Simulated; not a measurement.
# O2H2, PBE: a self-consistent calculation at fixed positions

Program: an electronic-structure code (development build), plane waves with its own PAW datasets. The system is an isolated atom, molecule or cluster in a periodic box.

## Input

Lengths are in Å, energies in eV and positions fractional. Keys for the starting density, mixing and convergence are left out.

```yaml
crystal:
  lattice:
    - [11.117801, 0.0, 0.0]
    - [0.0, 11.309918, 0.0]
    - [0.0, 0.0, 11.167187]
  atoms:
    - { symbol: O, position: [0.516663821, 0.530941512, 0.562659553] }
    - { symbol: O, position: [0.560716847, 0.490862889, 0.45662675] }
    - { symbol: H, position: [0.439283153, 0.568178778, 0.544923655] }
    - { symbol: H, position: [0.505544794, 0.431821222, 0.437340447] }
kpoints:
  mp_grid: { grid: [1, 1, 1], shift: [0.0, 0.0, 0.0] }
magnetization:
  spin_polarized: false
scf:
  occupations: { method: fixed }
  lower_state_search: "off"
hamiltonian:
  pseudopotentials: { kind: paw }
  xc: pbe
basis:
  ecutwfc: 420
```

## Result

- Free energy: -1162.8530 eV per cell, -290.7133 eV per atom (its zero depends on the PAW datasets)
- Valence electrons: 14
- k-points at the start of the run: 1
- Spin: not polarised

Electrons near each atom are the smooth valence density's integral over a sphere (radii in Å: O 0.95, H 0.66). The spheres may overlap, only waves up to 11 Å⁻¹ are summed, and the values aren't ionic charges.

| Atom | Electrons |
|---|---|
| O 1 | 5.96 |
| O 2 | 6.00 |
| H 3 | 1.04 |
| H 4 | 1.16 |

Long-wave Fourier components of the smooth valence density, as its integral over the cell times exp(-iG·r), in electrons:

| h k l | d, Å | Re | Im |
|---|---|---|---|
| 0 1 0 | 11.310 | -13.4 | 0.84 |
| 0 0 1 | 11.167 | -12.8 | 0.64 |
| 1 0 0 | 11.118 | -13.1 | 2.71 |
| 0 1 1 | 7.946 | 11.5 | -1.33 |
| 0 1 -1 | 7.946 | 12.9 | -0.16 |
| 1 1 0 | 7.928 | 12.6 | -3.46 |
| 1 -1 0 | 7.928 | 12.4 | -1.81 |
| 1 0 1 | 7.879 | 12.4 | -3.23 |
| 1 0 -1 | 7.879 | 11.5 | -1.79 |
| 1 1 1 | 6.465 | -11.3 | 3.77 |
| 1 1 -1 | 6.465 | -11.8 | 2.57 |
| 1 -1 1 | 6.465 | -12.4 | 2.43 |
| 1 -1 -1 | 6.465 | -10.2 | 0.99 |
| 0 2 0 | 5.655 | 11.7 | -1.49 |

This state isn't known to be the ground state.
